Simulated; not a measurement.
# Cu2O4K2, B3LYP: a self-consistent calculation at fixed positions

Program: an electronic-structure code (development build), plane waves with its own PAW datasets. The cell is a known structure type with other elements put in, at an estimated volume. It was generated, and needn't be a real material.

## Input

Lengths are in Å, energies in eV and positions fractional. Keys for the starting density, mixing and convergence are left out.

```yaml
crystal:
  lattice:
    - [4.618439, 0.0, 0.0]
    - [2.30922, -5.806866, 0.0]
    - [0.0, 0.0, -5.24647]
  atoms:
    - { symbol: Cu, position: [0.0, 0.0, 0.75] }
    - { symbol: Cu, position: [0.0, 0.0, 0.25] }
    - { symbol: O, position: [0.104, 0.792, 0.0] }
    - { symbol: O, position: [0.896, 0.208, 0.5] }
    - { symbol: O, position: [0.896, 0.208, 0.0] }
    - { symbol: O, position: [0.104, 0.792, 0.5] }
    - { symbol: K, position: [0.308, 0.384, 0.75] }
    - { symbol: K, position: [0.692, 0.616, 0.25] }
kpoints:
  mp_grid: { grid: [3, 2, 2], shift: [0, 0, 0] }
magnetization:
  spin_polarized: false
scf:
  occupations: { method: fermi_dirac, width: 0.0173 }
hamiltonian:
  pseudopotentials: { kind: paw }
  xc: b3lyp
basis:
  ecutwfc: 420
```

## Result

The hybrid ran on the mesh above. Its free energy and density were then corrected to a 4×3×4 mesh, by adding the change that a BLYP run showed between the two meshes.

- Free energy: -18628.1709 eV per cell, -2328.5214 eV per atom (its zero depends on the PAW datasets)
- Valence electrons: 80
- k-points at the start of the run: 8
- Spin: not polarised

Electrons near each atom are the smooth valence density's integral over a sphere (radii in Å: Cu 1.40, O 0.95, K 1.40). The spheres may overlap, only waves up to 11 Å⁻¹ are summed, and the values aren't ionic charges.

| Atom | Electrons |
|---|---|
| Cu 1 | 20.38 |
| Cu 2 | 20.38 |
| O 3 | 5.72 |
| O 4 | 5.72 |
| O 5 | 5.72 |
| O 6 | 5.72 |
| K 7 | 7.84 |
| K 8 | 7.84 |

Long-wave Fourier components of the smooth valence density, as its integral over the cell times exp(-iG·r), in electrons:

| h k l | d, Å | Re | Im |
|---|---|---|---|
| 0 1 0 | 5.807 | 29.5 | 0.00 |
| 1 0 0 | 4.292 | 44.9 | 0.00 |
| 1 1 0 | 4.292 | 44.9 | 0.00 |
| 0 1 1 | 3.893 | 8.22 | 0.00 |
| 0 1 -1 | 3.893 | -8.22 | 0.00 |
| 1 0 1 | 3.322 | 10.3 | 0.00 |
| 1 0 -1 | 3.322 | -10.3 | 0.00 |
| 1 1 1 | 3.322 | -10.3 | 0.00 |
| 1 1 -1 | 3.322 | 10.3 | 0.00 |
| 1 2 0 | 2.967 | 30.6 | 0.00 |
| 1 -1 0 | 2.967 | 30.6 | 0.00 |
| 0 2 0 | 2.903 | 13.9 | 0.00 |
| 0 0 2 | 2.623 | -19.2 | 0.00 |
| 1 2 1 | 2.583 | 4.02 | 0.00 |

This state isn't known to be the ground state.
